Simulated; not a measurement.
# Ag2Ge2Ho2, r2SCAN: a self-consistent calculation at fixed positions

Program: an electronic-structure code (development build), plane waves with its own PAW datasets. The cell is a known structure type with other elements put in, then strained and with its atoms displaced. It was generated, and needn't be a real material.

## Input

Lengths are in Å, energies in eV and positions fractional. Keys for the starting density, mixing and convergence are left out.

```yaml
crystal:
  lattice:
    - [4.597104, -0.054978, -0.029951]
    - [-2.346165, 4.026293, -0.061112]
    - [-0.04697, -0.137782, 7.224926]
  atoms:
    - { symbol: Ag, position: [0.610751, 0.363589, 0.307764] }
    - { symbol: Ag, position: [0.356135, 0.65568, 0.805802] }
    - { symbol: Ge, position: [0.70081, 0.328135, 0.684667] }
    - { symbol: Ge, position: [0.32127, 0.658007, 0.208722] }
    - { symbol: Ho, position: [0.99524, 0.94467, 0.022788] }
    - { symbol: Ho, position: [0.000862, 0.031627, 0.476432] }
kpoints:
  mp_grid: { grid: [5, 5, 3], shift: [0.0, 0.0, 0.0] }
magnetization:
  spin_polarized: false
scf:
  occupations: { method: fermi_dirac }
hamiltonian:
  pseudopotentials: { kind: paw }
  xc: r2scan
basis:
  ecutwfc: 500
```

## Result

- Free energy: -46472.2195 eV per cell, -7745.3699 eV per atom (its zero depends on the PAW datasets)
- Energy extrapolated to zero smearing: -46471.8315 eV per cell
- Valence electrons: 108
- k-points at the start of the run: 38
- Spin: not polarised

Electrons near each atom are the smooth valence density's integral over a sphere (radii in Å: Ag 1.40, Ge 1.40, Ho 1.40). The spheres may overlap, only waves up to 11 Å⁻¹ are summed, and the values aren't ionic charges.

| Atom | Electrons |
|---|---|
| Ag 1 | 18.28 |
| Ag 2 | 18.10 |
| Ge 3 | 12.91 |
| Ge 4 | 13.06 |
| Ho 5 | 18.89 |
| Ho 6 | 18.93 |

Long-wave Fourier components of the smooth valence density, as its integral over the cell times exp(-iG·r), in electrons:

| h k l | d, Å | Re | Im |
|---|---|---|---|
| 0 0 1 | 7.221 | -2.05 | -6.09 |
| 1 -1 0 | 4.026 | 12.8 | -1.06 |
| 0 1 0 | 3.996 | 1.03 | 2.92 |
| 1 0 0 | 3.943 | 2.80 | -1.23 |
| 0 0 2 | 3.610 | -9.07 | 5.57 |
| 0 1 -1 | 3.554 | 3.88 | 23.8 |
| 1 -1 1 | 3.528 | -10.7 | -2.46 |
| 1 0 -1 | 3.506 | 0.66 | -12.0 |
| 1 -1 -1 | 3.506 | 9.65 | 17.3 |
| 0 1 1 | 3.441 | -2.84 | 19.6 |
| 1 0 1 | 3.417 | 1.17 | -13.7 |
| 0 1 -2 | 2.731 | 41.8 | 3.21 |
| 1 0 -2 | 2.704 | 38.2 | 9.44 |
| 1 -1 2 | 2.698 | 32.0 | 1.60 |

This state isn't known to be the ground state.
